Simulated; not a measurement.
# Pb2V2F6, r2SCAN: a self-consistent calculation at fixed positions

Program: an electronic-structure code (development build), plane waves with its own PAW datasets. The cell is a known structure type with other elements put in, at an estimated volume. It was generated, and needn't be a real material.

## Input

Lengths are in Å, energies in eV and positions fractional. Keys for the starting density, mixing and convergence are left out.

```yaml
crystal:
  lattice:
    - [4.06127994, 0.0, 4.06127994]
    - [0.0, 4.06127994, 0.0]
    - [4.06127994, 0.0, -4.06127994]
  atoms:
    - { symbol: Pb, position: [0.0, 0.0, 0.0] }
    - { symbol: Pb, position: [0.5, 0.0, 0.5] }
    - { symbol: V, position: [0.0, 0.5, 0.5], spin: 2.0 }
    - { symbol: V, position: [0.5, 0.5, 0.0], spin: -2.0 }
    - { symbol: F, position: [0.25, 0.5, 0.75] }
    - { symbol: F, position: [0.75, 0.5, 0.25] }
    - { symbol: F, position: [0.0, 0.0, 0.5] }
    - { symbol: F, position: [0.5, 0.0, 0.0] }
    - { symbol: F, position: [0.25, 0.5, 0.25] }
    - { symbol: F, position: [0.75, 0.5, 0.75] }
kpoints:
  mp_grid: { grid: [3, 5, 3], shift: [0.5, 0.0, 0.5] }
magnetization:
  spin_polarized: true
scf:
  occupations: { method: methfessel_paxton, width: 0.0818 }
hamiltonian:
  pseudopotentials: { kind: paw }
  xc: r2scan
basis:
  ecutwfc: 500
```

## Result

- Free energy: -34539.3558 eV per cell, -3453.9356 eV per atom (its zero depends on the PAW datasets)
- Energy extrapolated to zero smearing: -34539.3558 eV per cell
- Valence electrons: 96
- k-points at the start of the run: 9
- Spin: collinear
- Total spin moment of the cell: about -0.9 μB

Electrons near each atom are the smooth valence density's integral over a sphere (radii in Å: Pb 1.40, V 1.40, F 0.96). The spheres may overlap, only waves up to 11 Å⁻¹ are summed, and the values aren't ionic charges. The spin moments are the program's own, from other spheres that don't overlap.

| Atom | Electrons | Spin moment, μB |
|---|---|---|
| Pb 1 | 11.83 | -0.13 |
| Pb 2 | 11.83 | -0.13 |
| V 3 | 12.54 | 2.17 |
| V 4 | 12.55 | -2.17 |
| F 5 | 6.77 | -0.02 |
| F 6 | 6.77 | -0.02 |
| F 7 | 6.77 | 0.03 |
| F 8 | 6.77 | -0.06 |
| F 9 | 6.77 | -0.02 |
| F 10 | 6.77 | -0.02 |

Long-wave Fourier components of the smooth valence density, as its integral over the cell times exp(-iG·r), in electrons:

| h k l | d, Å | Re | Im |
|---|---|---|---|
| 0 1 0 | 4.061 | -13.0 | 0.00 |
| 1 0 1 | 4.061 | -13.0 | 0.00 |
| 1 0 -1 | 4.061 | -13.0 | 0.00 |
| 0 0 2 | 2.872 | 19.8 | 0.00 |
| 1 1 1 | 2.872 | 19.8 | 0.00 |
| 1 1 -1 | 2.872 | 19.8 | 0.00 |
| 1 -1 1 | 2.872 | 19.8 | 0.00 |
| 1 -1 -1 | 2.872 | 19.8 | 0.00 |
| 2 0 0 | 2.872 | 19.8 | 0.00 |
| 0 1 2 | 2.345 | 25.2 | 0.00 |
| 0 1 -2 | 2.345 | 25.2 | 0.00 |
| 2 1 0 | 2.345 | 25.2 | 0.00 |
| 2 -1 0 | 2.345 | 25.2 | 0.00 |
| 0 2 0 | 2.031 | 45.2 | 0.00 |

This state isn't known to be the ground state.
